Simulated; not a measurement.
# NiNMo, r2SCAN +U with spin-orbit coupling: a self-consistent calculation at fixed positions

Program: an electronic-structure code (development build), plane waves with its own PAW datasets. The cell is a known structure type with other elements put in, at an estimated volume. It was generated, and needn't be a real material.

## Input

Lengths are in Å, energies in eV and positions fractional. Keys for the starting density, mixing and convergence are left out.

```yaml
crystal:
  lattice:
    - [1.982307, 3.433453, 0.0]
    - [-1.982307, 3.433453, 0.0]
    - [0.0, 0.0, 3.734629]
  atoms:
    - { symbol: Ni, position: [0.6667, 0.6666, 0.0], spin: 2, spin_axis: [0.40958, -0.90882, 0.07934] }
    - { symbol: "N", position: [0.6667, 0.6666, 0.5] }
    - { symbol: Mo, position: [0.0, 0.0, 0.5], spin: 2, spin_axis: [0.40958, -0.90882, 0.07934] }
kpoints:
  mp_grid: { grid: [5, 5, 5], shift: [0.0, 0.0, 0.5] }
magnetization:
  noncollinear: true
  spin_orbit: true
scf:
  occupations: { method: fermi_dirac }
hamiltonian:
  pseudopotentials: { kind: paw_fr }
  xc: r2scan
  hubbard:
    projectors: all-electron-ortho-atomic
    sites:
      - { species: Mo, l: d, u: 2.59, j: 0.71 }
      - { species: Ni, l: d, u: 3.91, j: 0.42 }
basis:
  ecutwfc: 500
```

## Result

- Free energy: -11185.5326 eV per cell, -3728.5109 eV per atom (its zero depends on the PAW datasets)
- Energy extrapolated to zero smearing: -11185.5115 eV per cell
- Valence electrons: 37
- k-points at the start of the run: 125
- Spin: spinor wavefunctions
- Total spin moment of the cell: about (0.7, -1.4, 0.1) μB

Electrons near each atom are the smooth valence density's integral over a sphere (radii in Å: Ni 1.38, N 1.02, Mo 1.40). The spheres may overlap, only waves up to 11 Å⁻¹ are summed, and the values aren't ionic charges. The spin moments are the program's own, under a smooth weight round each atom that overlaps its neighbours', so an atom can show some of a neighbour's spin and they needn't add up to the total.

| Atom | Electrons | Spin moment (x, y, z), μB |
|---|---|---|
| Ni 1 | 17.88 | -0.45, 1.00, -0.09 |
| N 2 | 4.94 | -0.02, 0.03, 0.00 |
| Mo 3 | 12.29 | 0.80, -1.76, 0.15 |

Eigenvalues of the Hubbard occupation matrices (spin and orbital together):

- Ni 1 3d: 0.07 0.63 0.89 0.97 0.97 0.98 0.98 0.99 0.99 0.99
- Mo 3 4d: 0.09 0.09 0.16 0.16 0.53 0.54 0.71 0.72 0.94 0.95

Long-wave Fourier components of the smooth valence density, as the integral over the cell of the density times exp(-iG·r), in electrons:

| h k l | d, Å | Re | Im |
|---|---|---|---|
| 0 0 1 | 3.735 | 1.70 | 0.00 |
| 0 1 0 | 3.433 | -0.30 | 15.7 |
| 1 0 0 | 3.433 | -0.28 | 15.7 |
| 1 1 0 | 3.433 | -0.29 | -15.7 |
| 0 1 1 | 2.528 | -11.0 | 8.15 |
| 0 1 -1 | 2.528 | -11.0 | 8.15 |
| 1 0 1 | 2.528 | -11.0 | 8.17 |
| 1 0 -1 | 2.528 | -11.0 | 8.17 |
| 1 1 1 | 2.528 | -11.0 | -8.15 |
| 1 1 -1 | 2.528 | -11.0 | -8.15 |
| 1 -1 0 | 1.982 | 16.9 | -0.01 |
| 1 2 0 | 1.982 | 16.9 | 0.01 |
| 2 1 0 | 1.982 | 16.9 | 0.00 |
| 0 0 2 | 1.867 | 15.4 | 0.00 |

This state isn't known to be the ground state.
